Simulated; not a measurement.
# Ca2TiF6, PBE +U: a self-consistent calculation at fixed positions

Program: an electronic-structure code (development build), plane waves with its own PAW datasets. The cell is a known structure type with other elements put in, then strained and with its atoms displaced. It was generated, and needn't be a real material.

## Input

Lengths are in Å, energies in eV and positions fractional. Keys for the starting density, mixing and convergence are left out.

```yaml
crystal:
  lattice:
    - [2.705116, 4.641861, -0.068114]
    - [-2.742819, 4.663629, -0.069782]
    - [0.001356, -0.064735, 4.376978]
  atoms:
    - { symbol: Ca, position: [0.329499, 0.337483, 0.686474] }
    - { symbol: Ca, position: [0.665024, 0.672257, 0.299599] }
    - { symbol: Ti, position: [0.000603, 0.001686, 0.990985] }
    - { symbol: F, position: [0.155198, 0.157485, 0.21903] }
    - { symbol: F, position: [0.690716, 0.15308, 0.219151] }
    - { symbol: F, position: [0.161644, 0.683611, 0.226998] }
    - { symbol: F, position: [0.310633, 0.84757, 0.78151] }
    - { symbol: F, position: [0.844053, 0.845514, 0.776389] }
    - { symbol: F, position: [0.842465, 0.313012, 0.784947] }
kpoints:
  mp_grid: { grid: [4, 4, 4], shift: [0.5, 0.5, 0.5] }
magnetization:
  spin_polarized: true
scf:
  occupations: { method: gaussian, width: 0.0601 }
hamiltonian:
  pseudopotentials: { kind: paw }
  xc: pbe
  hubbard:
    projectors: all-electron-ortho-atomic
    sites: [{ species: Ti, l: d, u_eff: 2.88 }]
basis:
  ecutwfc: 420
```

## Result

- Free energy: -10988.9280 eV per cell, -1220.9920 eV per atom (its zero depends on the PAW datasets)
- Energy extrapolated to zero smearing: -10988.9252 eV per cell
- Valence electrons: 74
- k-points at the start of the run: 32
- Spin: collinear
- Total spin moment of the cell: about 1.8 μB

Electrons near each atom are the smooth valence density's integral over a sphere (radii in Å: Ca 1.40, Ti 1.40, F 0.96). The spheres may overlap, only waves up to 11 Å⁻¹ are summed, and the values aren't ionic charges. The spin moments are the program's own, from other spheres that don't overlap.

| Atom | Electrons | Spin moment, μB |
|---|---|---|
| Ca 1 | 8.39 | 0.19 |
| Ca 2 | 8.39 | 0.19 |
| Ti 3 | 14.79 | 0.60 |
| F 4 | 6.84 | 0.00 |
| F 5 | 6.82 | 0.01 |
| F 6 | 6.79 | 0.01 |
| F 7 | 6.84 | 0.02 |
| F 8 | 6.85 | 0.00 |
| F 9 | 6.84 | 0.02 |

Eigenvalues of the Hubbard occupation matrices (spin up; spin down):

- Ti 3 3d: 0.13 0.20 0.22 0.23 0.94; 0.11 0.12 0.13 0.21 0.22

Long-wave Fourier components of the smooth valence density, as its integral over the cell times exp(-iG·r), in electrons:

| h k l | d, Å | Re | Im |
|---|---|---|---|
| 0 1 0 | 4.718 | 11.4 | -0.01 |
| 1 0 0 | 4.685 | 11.4 | -0.22 |
| 1 1 0 | 4.651 | 11.2 | -0.05 |
| 0 0 1 | 4.375 | 11.0 | 0.21 |
| 1 1 -1 | 3.235 | 12.8 | -1.67 |
| 0 1 -1 | 3.233 | 9.82 | -0.72 |
| 1 0 -1 | 3.221 | 9.76 | -0.10 |
| 0 1 1 | 3.184 | 12.7 | 0.24 |
| 1 0 1 | 3.175 | 12.3 | 1.33 |
| 1 1 1 | 3.141 | 10.1 | -0.49 |
| 1 -1 0 | 2.724 | 7.00 | 0.93 |
| 1 2 0 | 2.704 | 7.07 | -0.63 |
| 2 1 0 | 2.686 | 7.01 | -0.09 |
| 0 2 0 | 2.359 | -11.8 | 0.10 |

This state isn't known to be the ground state.
